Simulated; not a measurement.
# Cu2Lu2, PBE: a self-consistent calculation at fixed positions

Program: an electronic-structure code (development build), plane waves with its own PAW datasets. The cell is a known structure type with other elements put in, then strained and with its atoms displaced. It was generated, and needn't be a real material.

## Input

Lengths are in Å, energies in eV and positions fractional. Keys for the starting density, mixing and convergence are left out.

```yaml
crystal:
  lattice:
    - [4.205713, 0.071803, 0.058598]
    - [-2.040673, 3.55807, -0.060485]
    - [0.071129, -0.043711, 4.975361]
  atoms:
    - { symbol: Cu, position: [0.974858, 0.011286, 0.022889] }
    - { symbol: Cu, position: [0.992446, 0.985674, 0.50676] }
    - { symbol: Lu, position: [0.350689, 0.660831, 0.244725] }
    - { symbol: Lu, position: [0.680482, 0.344319, 0.755673] }
kpoints:
  mp_grid: { grid: [5, 5, 4], shift: [0.5, 0.5, 0.5] }
magnetization:
  spin_polarized: false
scf:
  occupations: { method: fermi_dirac }
  lower_state_search: "off"
hamiltonian:
  pseudopotentials: { kind: paw }
  xc: pbe
basis:
  ecutwfc: 420
```

## Result

- Free energy: -42714.8605 eV per cell, -10678.7151 eV per atom (its zero depends on the PAW datasets)
- Energy extrapolated to zero smearing: -42714.7871 eV per cell
- Valence electrons: 88
- k-points at the start of the run: 50
- Spin: not polarised

Electrons near each atom are the smooth valence density's integral over a sphere (radii in Å: Cu 1.40, Lu 1.40). The spheres may overlap, only waves up to 11 Å⁻¹ are summed, and the values aren't ionic charges.

| Atom | Electrons |
|---|---|
| Cu 1 | 18.95 |
| Cu 2 | 18.88 |
| Lu 3 | 23.04 |
| Lu 4 | 23.01 |

Long-wave Fourier components of the smooth valence density, as the integral over the cell of the density times exp(-iG·r), in electrons:

| h k l | d, Å | Re | Im |
|---|---|---|---|
| 0 0 1 | 4.973 | 1.31 | -1.73 |
| 1 0 0 | 3.684 | 12.0 | 5.18 |
| 0 1 0 | 3.592 | 10.7 | 0.64 |
| 1 -1 0 | 3.574 | 14.2 | 4.29 |
| 1 0 1 | 2.983 | -29.8 | 3.11 |
| 1 -1 1 | 2.949 | 29.8 | 0.01 |
| 1 0 -1 | 2.938 | 27.8 | 0.26 |
| 0 1 -1 | 2.937 | -28.9 | -0.45 |
| 0 1 1 | 2.887 | 27.1 | -4.22 |
| 1 -1 -1 | 2.857 | -31.2 | 7.63 |
| 0 0 2 | 2.487 | -4.73 | -4.77 |
| 1 1 0 | 2.112 | 49.7 | -0.37 |
| 2 -1 0 | 2.101 | 48.5 | -0.22 |
| 1 0 2 | 2.076 | 34.8 | -3.09 |

This state isn't known to be the ground state.
